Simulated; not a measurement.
# CsHgN3O6, r2SCAN: a self-consistent calculation at fixed positions

Program: an electronic-structure code (development build), plane waves with its own PAW datasets. The cell is a slab in vacuum. It was generated, and needn't be a real material.

## Input

Lengths are in Å, energies in eV and positions fractional. Keys for the starting density, mixing and convergence are left out.

```yaml
crystal:
  lattice:
    - [5.402587, 0.0, 0.0]
    - [0.140964, 7.618815, 0.0]
    - [0.0, 0.0, 19.99470314]
  atoms:
    - { symbol: Cs, position: [0.000542, 0.077215, 0.42511259] }
    - { symbol: Hg, position: [0.505275, 0.572302, 0.42608034] }
    - { symbol: "N", position: [0.048121, 0.56486, 0.4261168] }
    - { symbol: "N", position: [0.479744, 0.328389, 0.52095419] }
    - { symbol: "N", position: [0.480687, 0.79898, 0.53822711] }
    - { symbol: O, position: [0.003389, 0.431006, 0.48379427] }
    - { symbol: O, position: [0.976637, 0.19279, 0.56638394] }
    - { symbol: O, position: [0.45772, 0.177174, 0.48304359] }
    - { symbol: O, position: [0.513927, 0.455712, 0.57488741] }
    - { symbol: O, position: [0.276838, 0.81122, 0.5238036] }
    - { symbol: O, position: [0.769709, 0.797592, 0.52851228] }
kpoints:
  mp_grid: { grid: [4, 3, 1], shift: [0.0, 0.5, 0.0] }
magnetization:
  spin_polarized: false
scf:
  occupations: { method: fermi_dirac }
  lower_state_search: "off"
hamiltonian:
  pseudopotentials: { kind: paw }
  xc: r2scan
efield:
  axis: 3
  dipole_correction: true
basis:
  ecutwfc: 500
```

## Result

- Free energy: -24051.6675 eV per cell, -2186.5152 eV per atom (its zero depends on the PAW datasets)
- Energy extrapolated to zero smearing: -24051.3979 eV per cell
- Valence electrons: 80
- k-points at the start of the run: 7
- Spin: not polarised

Electrons near each atom are the smooth valence density's integral over a sphere (radii in Å: Cs 1.40, Hg 1.40, N 1.02, O 0.95). The spheres may overlap, only waves up to 11 Å⁻¹ are summed, and the values aren't ionic charges.

| Atom | Electrons |
|---|---|
| Cs 1 | 6.69 |
| Hg 2 | 18.45 |
| N 3 | 4.41 |
| N 4 | 4.90 |
| N 5 | 5.65 |
| O 6 | 5.39 |
| O 7 | 5.20 |
| O 8 | 5.61 |
| O 9 | 5.39 |
| O 10 | 6.05 |
| O 11 | 5.35 |

Long-wave Fourier components of the smooth valence density, as the integral over the cell of the density times exp(-iG·r), in electrons:

| h k l | d, Å | Re | Im |
|---|---|---|---|
| 0 0 1 | 19.995 | -73.9 | -7.16 |
| 0 0 2 | 9.997 | 57.6 | 11.5 |
| 0 1 0 | 7.619 | -17.6 | 2.99 |
| 0 1 1 | 7.120 | 18.5 | 3.03 |
| 0 1 -1 | 7.120 | 12.7 | -8.51 |
| 0 0 3 | 6.665 | -35.7 | -11.6 |
| 0 1 2 | 6.060 | -14.7 | -8.29 |
| 0 1 -2 | 6.060 | -5.55 | 12.3 |
| 1 0 0 | 5.402 | -14.8 | -1.80 |
| 1 0 1 | 5.215 | 12.7 | 3.11 |
| 1 0 -1 | 5.215 | 14.8 | 0.55 |
| 0 1 3 | 5.016 | 7.12 | 11.8 |
| 0 1 -3 | 5.016 | -1.62 | -13.7 |
| 0 0 4 | 4.999 | 14.0 | 7.60 |

This state isn't known to be the ground state.
